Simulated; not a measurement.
# Mg4Bi4Ca2, r2SCAN: a self-consistent calculation at fixed positions

Program: an electronic-structure code (development build), plane waves with its own PAW datasets. The cell is strained, with displaced atoms. It was generated, and needn't be a real material.

## Input

Lengths are in Å, energies in eV and positions fractional. Keys for the starting density, mixing and convergence are left out.

```yaml
crystal:
  lattice:
    - [7.277375, 4.16488, 0.00065]
    - [-2.435552, 4.181786, -0.002822]
    - [0.002819, -0.003663, 7.915359]
  atoms:
    - { symbol: Mg, position: [0.163987, 0.500294, 0.633288] }
    - { symbol: Mg, position: [0.656942, 0.013272, 0.62848] }
    - { symbol: Mg, position: [0.33096, 0.99401, 0.367533] }
    - { symbol: Mg, position: [0.826953, 0.496263, 0.356118] }
    - { symbol: Bi, position: [0.170464, 0.490862, 0.229067] }
    - { symbol: Bi, position: [0.666958, 0.008633, 0.238833] }
    - { symbol: Bi, position: [0.33908, 0.98523, 0.749286] }
    - { symbol: Bi, position: [0.832314, 0.486801, 0.758264] }
    - { symbol: Ca, position: [0.001649, 0.006068, 0.002417] }
    - { symbol: Ca, position: [0.497915, 0.493126, 0.003431] }
kpoints:
  mp_grid: { grid: [2, 4, 3], shift: [0.5, 0.5, 0.0] }
magnetization:
  spin_polarized: false
scf:
  occupations: { method: gaussian, width: 0.0858 }
  lower_state_search: "off"
hamiltonian:
  pseudopotentials: { kind: paw }
  xc: r2scan
basis:
  ecutwfc: 500
```

## Result

- Free energy: -60999.9873 eV per cell, -6099.9987 eV per atom (its zero depends on the PAW datasets)
- Energy extrapolated to zero smearing: -60999.9873 eV per cell
- Valence electrons: 120
- k-points at the start of the run: 12
- Spin: not polarised

Electrons near each atom are the smooth valence density's integral over a sphere (radii in Å: Mg 1.40, Bi 1.40, Ca 1.40). The spheres may overlap, only waves up to 11 Å⁻¹ are summed, and the values aren't ionic charges.

| Atom | Electrons |
|---|---|
| Mg 1 | 8.76 |
| Mg 2 | 8.80 |
| Mg 3 | 8.78 |
| Mg 4 | 8.77 |
| Bi 5 | 13.03 |
| Bi 6 | 13.04 |
| Bi 7 | 13.04 |
| Bi 8 | 13.01 |
| Ca 9 | 8.30 |
| Ca 10 | 8.30 |

Long-wave Fourier components of the smooth valence density, as the integral over the cell of the density times exp(-iG·r), in electrons:

| h k l | d, Å | Re | Im |
|---|---|---|---|
| 1 0 0 | 8.385 | -1.31 | -0.16 |
| 0 0 1 | 7.915 | -3.52 | -0.73 |
| 1 0 1 | 5.756 | 1.77 | -0.25 |
| 1 0 -1 | 5.755 | 0.99 | 0.39 |
| 0 1 0 | 4.839 | -0.03 | -2.37 |
| 1 -1 0 | 4.205 | -26.1 | 0.62 |
| 2 0 0 | 4.192 | -23.0 | -0.40 |
| 1 1 0 | 4.178 | -20.9 | -0.98 |
| 0 1 -1 | 4.131 | -1.09 | -0.54 |
| 0 1 1 | 4.127 | -2.58 | -0.20 |
| 0 0 2 | 3.958 | -30.8 | -3.85 |
| 1 -1 1 | 3.715 | 36.0 | -1.39 |
| 1 -1 -1 | 3.712 | 9.33 | 4.06 |
| 2 0 1 | 3.705 | 7.76 | 2.08 |

This state isn't known to be the ground state.
